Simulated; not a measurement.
# Lu2Br2O2, PBE: a self-consistent calculation at fixed positions

Program: an electronic-structure code (development build), plane waves with its own PAW datasets. The cell is strained, with displaced atoms. It was generated, and needn't be a real material.

## Input

Lengths are in Å, energies in eV and positions fractional. Keys for the starting density, mixing and convergence are left out.

```yaml
crystal:
  lattice:
    - [3.800767, 0.007108, -0.005246]
    - [0.007108, 3.802226, -0.006098]
    - [-0.011642, -0.013532, 8.397879]
  atoms:
    - { symbol: Lu, position: [0.763481, 0.758445, 0.387002] }
    - { symbol: Lu, position: [0.273578, 0.24092, 0.658927] }
    - { symbol: Br, position: [0.186476, 0.240278, 0.143748] }
    - { symbol: Br, position: [0.743466, 0.763882, 0.801275] }
    - { symbol: O, position: [0.749576, 0.258, 0.496854] }
    - { symbol: O, position: [0.264557, 0.780532, 0.524475] }
kpoints:
  mp_grid: { grid: [5, 5, 2], shift: [0.0, 0.0, 0.5] }
magnetization:
  spin_polarized: false
scf:
  occupations: { method: fermi_dirac }
  lower_state_search: "off"
hamiltonian:
  pseudopotentials: { kind: paw }
  xc: pbe
basis:
  ecutwfc: 420
```

## Result

- Free energy: -36177.2090 eV per cell, -6029.5348 eV per atom (its zero depends on the PAW datasets)
- Energy extrapolated to zero smearing: -36177.2090 eV per cell
- Valence electrons: 76
- k-points at the start of the run: 25
- Spin: not polarised

Electrons near each atom are the smooth valence density's integral over a sphere (radii in Å: Lu 1.40, Br 1.40, O 0.95). The spheres may overlap, only waves up to 11 Å⁻¹ are summed, and the values aren't ionic charges.

| Atom | Electrons |
|---|---|
| Lu 1 | 23.07 |
| Lu 2 | 23.00 |
| Br 3 | 6.06 |
| Br 4 | 6.19 |
| O 5 | 5.79 |
| O 6 | 5.79 |

Long-wave Fourier components of the smooth valence density, as its integral over the cell times exp(-iG·r), in electrons:

| h k l | d, Å | Re | Im |
|---|---|---|---|
| 0 0 1 | 8.398 | -36.2 | 6.15 |
| 0 0 2 | 4.199 | 0.62 | -1.66 |
| 0 1 0 | 3.802 | 3.47 | -0.11 |
| 1 0 0 | 3.801 | -0.26 | 0.49 |
| 0 1 -1 | 3.468 | -22.1 | -5.48 |
| 1 0 -1 | 3.466 | -20.5 | -0.39 |
| 0 1 1 | 3.459 | 18.6 | -4.43 |
| 1 0 1 | 3.459 | 23.7 | -9.76 |
| 0 1 -2 | 2.823 | 34.1 | 7.93 |
| 1 0 -2 | 2.822 | 37.3 | 5.31 |
| 1 0 2 | 2.814 | -35.9 | 10.8 |
| 0 1 2 | 2.814 | -33.8 | 7.40 |
| 0 0 3 | 2.799 | 12.7 | -12.5 |
| 1 1 0 | 2.693 | -27.9 | 1.40 |

This state isn't known to be the ground state.
